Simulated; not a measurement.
# Li2GePb, r2SCAN: a self-consistent calculation at fixed positions

Program: an electronic-structure code (development build), plane waves with its own PAW datasets. The cell is a known structure type with other elements put in, then strained and with its atoms displaced. It was generated, and needn't be a real material.

## Input

Lengths are in Å, energies in eV and positions fractional. Keys for the starting density, mixing and convergence are left out.

```yaml
crystal:
  lattice:
    - [0.033342, 3.315899, 3.340091]
    - [3.348611, -0.016548, 3.389981]
    - [3.363844, 3.381021, -0.031781]
  atoms:
    - { symbol: Li, position: [0.256161, 0.244919, 0.251464] }
    - { symbol: Li, position: [0.481804, 0.520215, 0.506407] }
    - { symbol: Ge, position: [0.005699, 0.996089, 0.98303] }
    - { symbol: Pb, position: [0.755227, 0.751753, 0.747161] }
kpoints:
  mp_grid: { grid: [5, 5, 5], shift: [0.5, 0.0, 0.5] }
magnetization:
  spin_polarized: false
scf:
  occupations: { method: fermi_dirac, width: 0.0609 }
  lower_state_search: "off"
hamiltonian:
  pseudopotentials: { kind: paw }
  xc: r2scan
basis:
  ecutwfc: 500
```

## Result

- Free energy: -16634.2285 eV per cell, -4158.5571 eV per atom (its zero depends on the PAW datasets)
- Energy extrapolated to zero smearing: -16634.2177 eV per cell
- Valence electrons: 34
- k-points at the start of the run: 63
- Spin: not polarised

Electrons near each atom are the smooth valence density's integral over a sphere (radii in Å: Li 1.40, Ge 1.40, Pb 1.40). The spheres may overlap, only waves up to 11 Å⁻¹ are summed, and the values aren't ionic charges.

| Atom | Electrons |
|---|---|
| Li 1 | 2.56 |
| Li 2 | 2.61 |
| Ge 3 | 12.87 |
| Pb 4 | 12.14 |

Long-wave Fourier components of the smooth valence density, as its integral over the cell times exp(-iG·r), in electrons:

| h k l | d, Å | Re | Im |
|---|---|---|---|
| 0 0 1 | 3.921 | 8.72 | 8.63 |
| 0 1 0 | 3.897 | 9.17 | 7.89 |
| 1 1 1 | 3.873 | 8.70 | -6.13 |
| 1 0 0 | 3.821 | 9.15 | 6.59 |
| 1 1 0 | 3.380 | 1.92 | 0.25 |
| 1 0 1 | 3.356 | 1.89 | 1.10 |
| 0 1 1 | 3.339 | 1.82 | 0.90 |
| 0 1 -1 | 2.411 | 17.3 | -0.92 |
| 1 1 2 | 2.385 | 17.0 | 1.43 |
| 1 2 1 | 2.382 | 17.0 | 0.52 |
| 1 0 -1 | 2.369 | 16.9 | -1.25 |
| 2 1 1 | 2.353 | 16.9 | 0.18 |
| 1 -1 0 | 2.350 | 16.8 | -0.34 |
| 1 2 0 | 2.049 | 5.62 | -2.61 |

This state isn't known to be the ground state.
